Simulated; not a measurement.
# HoO2, PBE: a self-consistent calculation at fixed positions

Program: an electronic-structure code (development build), plane waves with its own PAW datasets. The cell is a known structure type with other elements put in, then strained and with its atoms displaced. It was generated, and needn't be a real material.

## Input

Lengths are in Å, energies in eV and positions fractional. Keys for the starting density, mixing and convergence are left out.

```yaml
crystal:
  lattice:
    - [0.089468, 2.789729, 2.928577]
    - [2.837242, 0.030621, 2.987424]
    - [2.73746, 2.748794, 0.130403]
  atoms:
    - { symbol: Ho, position: [0.005762, 0.979059, 0.010363] }
    - { symbol: O, position: [0.232905, 0.24822, 0.2625] }
    - { symbol: O, position: [0.743823, 0.760627, 0.737666] }
kpoints:
  mp_grid: { grid: [6, 6, 6], shift: [0.5, 0.5, 0.0] }
magnetization:
  spin_polarized: false
scf:
  occupations: { method: fermi_dirac }
  lower_state_search: "off"
hamiltonian:
  pseudopotentials: { kind: paw }
  xc: pbe
basis:
  ecutwfc: 420
```

## Result

- Free energy: -12454.2421 eV per cell, -4151.4140 eV per atom (its zero depends on the PAW datasets)
- Energy extrapolated to zero smearing: -12453.9681 eV per cell
- Valence electrons: 33
- k-points at the start of the run: 108
- Spin: not polarised

Electrons near each atom are the smooth valence density's integral over a sphere (radii in Å: Ho 1.40, O 0.95). The spheres may overlap, only waves up to 11 Å⁻¹ are summed, and the values aren't ionic charges.

| Atom | Electrons |
|---|---|
| Ho 1 | 18.84 |
| O 2 | 5.52 |
| O 3 | 5.53 |

Long-wave Fourier components of the smooth valence density, as its integral over the cell times exp(-iG·r), in electrons:

| h k l | d, Å | Re | Im |
|---|---|---|---|
| 1 1 1 | 3.319 | 14.4 | 0.44 |
| 0 1 0 | 3.273 | 14.5 | 1.86 |
| 1 0 0 | 3.184 | 14.3 | -0.48 |
| 0 0 1 | 3.123 | 13.1 | -0.90 |
| 1 1 0 | 2.887 | 4.35 | 0.86 |
| 1 0 1 | 2.753 | 4.20 | -1.91 |
| 0 1 1 | 2.738 | 4.20 | 1.08 |
| 1 2 1 | 2.057 | 15.7 | 1.66 |
| 2 1 1 | 2.018 | 15.4 | 0.65 |
| 0 1 -1 | 1.968 | 14.7 | 1.62 |
| 1 -1 0 | 1.946 | 14.6 | -0.93 |
| 1 1 2 | 1.937 | 14.6 | -0.06 |
| 1 0 -1 | 1.923 | 14.4 | 0.66 |
| 2 2 1 | 1.770 | 8.18 | 1.03 |

This state isn't known to be the ground state.
